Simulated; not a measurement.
# Hf2Sb4, r2SCAN with spin-orbit coupling: a self-consistent calculation at fixed positions

Program: an electronic-structure code (development build), plane waves with its own PAW datasets. The cell is a known structure type with other elements put in, then strained and with its atoms displaced. It was generated, and needn't be a real material.

## Input

Lengths are in Å, energies in eV and positions fractional. Keys for the starting density, mixing and convergence are left out.

```yaml
crystal:
  lattice:
    - [4.160941, 0.085523, 0.037122]
    - [1.912312, -8.325582, -0.147634]
    - [-0.036775, -0.083735, -4.199497]
  atoms:
    - { symbol: Hf, position: [0.089701, 0.80152, 0.741687] }
    - { symbol: Hf, position: [0.891943, 0.231547, 0.233544] }
    - { symbol: Sb, position: [0.712207, 0.480524, 0.760806] }
    - { symbol: Sb, position: [0.261229, 0.504921, 0.228585] }
    - { symbol: Sb, position: [0.504112, 0.120019, 0.770273] }
    - { symbol: Sb, position: [0.551136, 0.878484, 0.255732] }
kpoints:
  mp_grid: { grid: [5, 2, 4], shift: [0.5, 0.5, 0.0] }
magnetization:
  noncollinear: true
  spin_orbit: true
scf:
  occupations: { method: fermi_dirac }
hamiltonian:
  pseudopotentials: { kind: paw_fr }
  xc: r2scan
basis:
  ecutwfc: 500
```

## Result

- Free energy: -57367.9186 eV per cell, -9561.3198 eV per atom (its zero depends on the PAW datasets)
- Energy extrapolated to zero smearing: -57367.8616 eV per cell
- Valence electrons: 112
- k-points at the start of the run: 20
- Spin: spinor wavefunctions, with every site's spin moment under 0.01 μB

Electrons near each atom are the smooth valence density's integral over a sphere (radii in Å: Hf 1.40, Sb 1.40). The spheres may overlap, only waves up to 11 Å⁻¹ are summed, and the values aren't ionic charges.

| Atom | Electrons |
|---|---|
| Hf 1 | 23.75 |
| Hf 2 | 23.88 |
| Sb 3 | 13.28 |
| Sb 4 | 13.25 |
| Sb 5 | 13.28 |
| Sb 6 | 13.27 |

Long-wave Fourier components of the smooth valence density, as its integral over the cell times exp(-iG·r), in electrons:

| h k l | d, Å | Re | Im |
|---|---|---|---|
| 0 1 0 | 8.358 | 3.10 | -2.28 |
| 0 0 1 | 4.197 | 4.33 | 0.06 |
| 0 2 0 | 4.179 | -13.6 | 9.74 |
| 1 0 0 | 4.074 | 8.34 | 5.47 |
| 1 1 0 | 3.998 | 17.4 | 2.23 |
| 0 1 1 | 3.811 | -23.7 | -0.23 |
| 0 1 -1 | 3.693 | 20.5 | -8.20 |
| 1 -1 0 | 3.398 | -24.9 | -0.13 |
| 1 2 0 | 3.270 | -27.0 | 2.28 |
| 0 2 1 | 3.021 | 1.52 | 0.63 |
| 1 0 -1 | 2.961 | -5.58 | 1.60 |
| 0 2 -1 | 2.905 | 0.05 | -5.21 |
| 1 1 -1 | 2.904 | 15.9 | -5.22 |
| 1 0 1 | 2.886 | 4.73 | 0.31 |

This state isn't known to be the ground state.
